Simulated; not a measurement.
# Li2N2Br2, a composed functional: a self-consistent calculation at fixed positions

Program: an electronic-structure code (development build), plane waves with its own PAW datasets. The cell is a known structure type with other elements put in, at an estimated volume. It was generated, and needn't be a real material.

## Input

Lengths are in Å, energies in eV and positions fractional. Keys for the starting density, mixing and convergence are left out.

```yaml
crystal:
  lattice:
    - [3.813131, 0.0, 0.0]
    - [0.0, 3.251891, 0.0]
    - [0.0, 0.0, 8.090402]
  atoms:
    - { symbol: Li, position: [0.0, 0.5, 0.08] }
    - { symbol: Li, position: [0.5, 0.0, 0.92] }
    - { symbol: "N", position: [0.0, 0.0, 0.95] }
    - { symbol: "N", position: [0.5, 0.5, 0.05] }
    - { symbol: Br, position: [0.0, 0.0, 0.33] }
    - { symbol: Br, position: [0.5, 0.5, 0.67] }
kpoints:
  mp_grid: { grid: [5, 6, 3], shift: [0.0, 0.5, 0.5] }
magnetization:
  spin_polarized: false
scf:
  occupations: { method: fermi_dirac }
  lower_state_search: "off"
hamiltonian:
  pseudopotentials: { kind: paw }
  xc: { exchange: rpbe, correlation: none }
total_charge: -1
basis:
  ecutwfc: 420
```

## Result

- Free energy: -6640.7205 eV per cell, -1106.7867 eV per atom (its zero depends on the PAW datasets)
- Energy extrapolated to zero smearing: -6640.6081 eV per cell
- Valence electrons: 31
- k-points at the start of the run: 18
- Spin: not polarised

Electrons near each atom are the smooth valence density's integral over a sphere (radii in Å: Li 1.40, N 1.02, Br 1.40). The spheres may overlap, only waves up to 11 Å⁻¹ are summed, and the values aren't ionic charges.

| Atom | Electrons |
|---|---|
| Li 1 | 4.13 |
| Li 2 | 4.13 |
| N 3 | 4.47 |
| N 4 | 4.47 |
| Br 5 | 6.07 |
| Br 6 | 6.07 |

Long-wave Fourier components of the smooth valence density, as its integral over the cell times exp(-iG·r), in electrons:

| h k l | d, Å | Re | Im |
|---|---|---|---|
| 0 0 1 | 8.090 | 7.82 | 0.00 |
| 0 0 2 | 4.045 | 4.25 | 0.00 |
| 1 0 1 | 3.449 | 0.00 | -5.87 |
| 1 0 -1 | 3.449 | 0.00 | 5.87 |
| 0 1 1 | 3.017 | 0.00 | -1.27 |
| 0 1 -1 | 3.017 | 0.00 | 1.27 |
| 1 0 2 | 2.775 | 0.00 | 4.68 |
| 1 0 -2 | 2.775 | 0.00 | -4.68 |
| 0 0 3 | 2.697 | 8.42 | 0.00 |
| 0 1 2 | 2.534 | 0.00 | 9.55 |
| 0 1 -2 | 2.534 | 0.00 | -9.55 |
| 1 1 0 | 2.474 | 5.76 | 0.00 |
| 1 -1 0 | 2.474 | 5.76 | 0.00 |
| 1 1 1 | 2.366 | 0.50 | 0.00 |

This state isn't known to be the ground state.
